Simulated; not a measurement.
# Sr2Fe2O4, r2SCAN: a self-consistent calculation at fixed positions

Program: an electronic-structure code (development build), plane waves with its own PAW datasets. The cell matches entry 4124111 of the Crystallography Open Database, at 0.997 times its volume per atom.

## Input

Lengths are in Å, energies in eV and positions fractional. Keys for the starting density, mixing and convergence are left out.

```yaml
crystal:
  lattice:
    - [3.98686493, 0.0, 3.47114887]
    - [0.0, 3.98686493, 0.0]
    - [3.98686493, 0.0, -3.47114887]
  atoms:
    - { symbol: Sr, position: [0.0, 0.5, 0.5] }
    - { symbol: Sr, position: [0.5, 0.5, 0.0] }
    - { symbol: Fe, position: [0.0, 0.0, 0.0], spin: 4.0 }
    - { symbol: Fe, position: [0.5, 0.0, 0.5], spin: -4.0 }
    - { symbol: O, position: [0.25, 0.0, 0.25] }
    - { symbol: O, position: [0.75, 0.0, 0.75] }
    - { symbol: O, position: [0.0, 0.5, 0.0] }
    - { symbol: O, position: [0.5, 0.5, 0.5] }
kpoints:
  mp_grid: { grid: [4, 5, 4], shift: [0.0, 0.5, 0.0] }
magnetization:
  spin_polarized: true
scf:
  occupations: { method: cold, width: 0.2804 }
hamiltonian:
  pseudopotentials: { kind: paw }
  xc: r2scan
basis:
  ecutwfc: 500
```

## Result

- Free energy: -18363.7037 eV per cell, -2295.4630 eV per atom (its zero depends on the PAW datasets)
- Energy extrapolated to zero smearing: -18363.7091 eV per cell
- Valence electrons: 76
- k-points at the start of the run: 21
- Spin: collinear
- Total spin moment of the cell: about 0.0 μB

Electrons near each atom are the smooth valence density's integral over a sphere (radii in Å: Sr 1.40, Fe 1.40, O 0.95). The spheres may overlap, only waves up to 11 Å⁻¹ are summed, and the values aren't ionic charges. The spin moments are the program's own, from other spheres that don't overlap.

| Atom | Electrons | Spin moment, μB |
|---|---|---|
| Sr 1 | 8.10 | 0.00 |
| Sr 2 | 8.10 | 0.00 |
| Fe 3 | 15.71 | 3.34 |
| Fe 4 | 15.71 | -3.34 |
| O 5 | 5.73 | 0.00 |
| O 6 | 5.73 | 0.00 |
| O 7 | 5.73 | 0.17 |
| O 8 | 5.73 | -0.17 |

Long-wave Fourier components of the smooth valence density, as its integral over the cell times exp(-iG·r), in electrons:

| h k l | d, Å | Re | Im |
|---|---|---|---|
| 0 1 0 | 3.987 | 13.3 | 0.00 |
| 1 0 1 | 3.987 | 13.3 | 0.00 |
| 1 0 -1 | 3.471 | 33.1 | 0.00 |
| 1 1 1 | 2.819 | 13.0 | 0.00 |
| 1 -1 1 | 2.819 | 13.0 | 0.00 |
| 0 0 2 | 2.618 | 28.5 | 0.00 |
| 1 1 -1 | 2.618 | 28.5 | 0.00 |
| 1 -1 -1 | 2.618 | 28.5 | 0.00 |
| 2 0 0 | 2.618 | 28.5 | 0.00 |
| 0 1 2 | 2.188 | -1.17 | 0.00 |
| 0 1 -2 | 2.188 | -1.17 | 0.00 |
| 2 1 0 | 2.188 | -1.17 | 0.00 |
| 2 -1 0 | 2.188 | -1.17 | 0.00 |
| 0 2 0 | 1.993 | 33.7 | 0.00 |

This state isn't known to be the ground state.
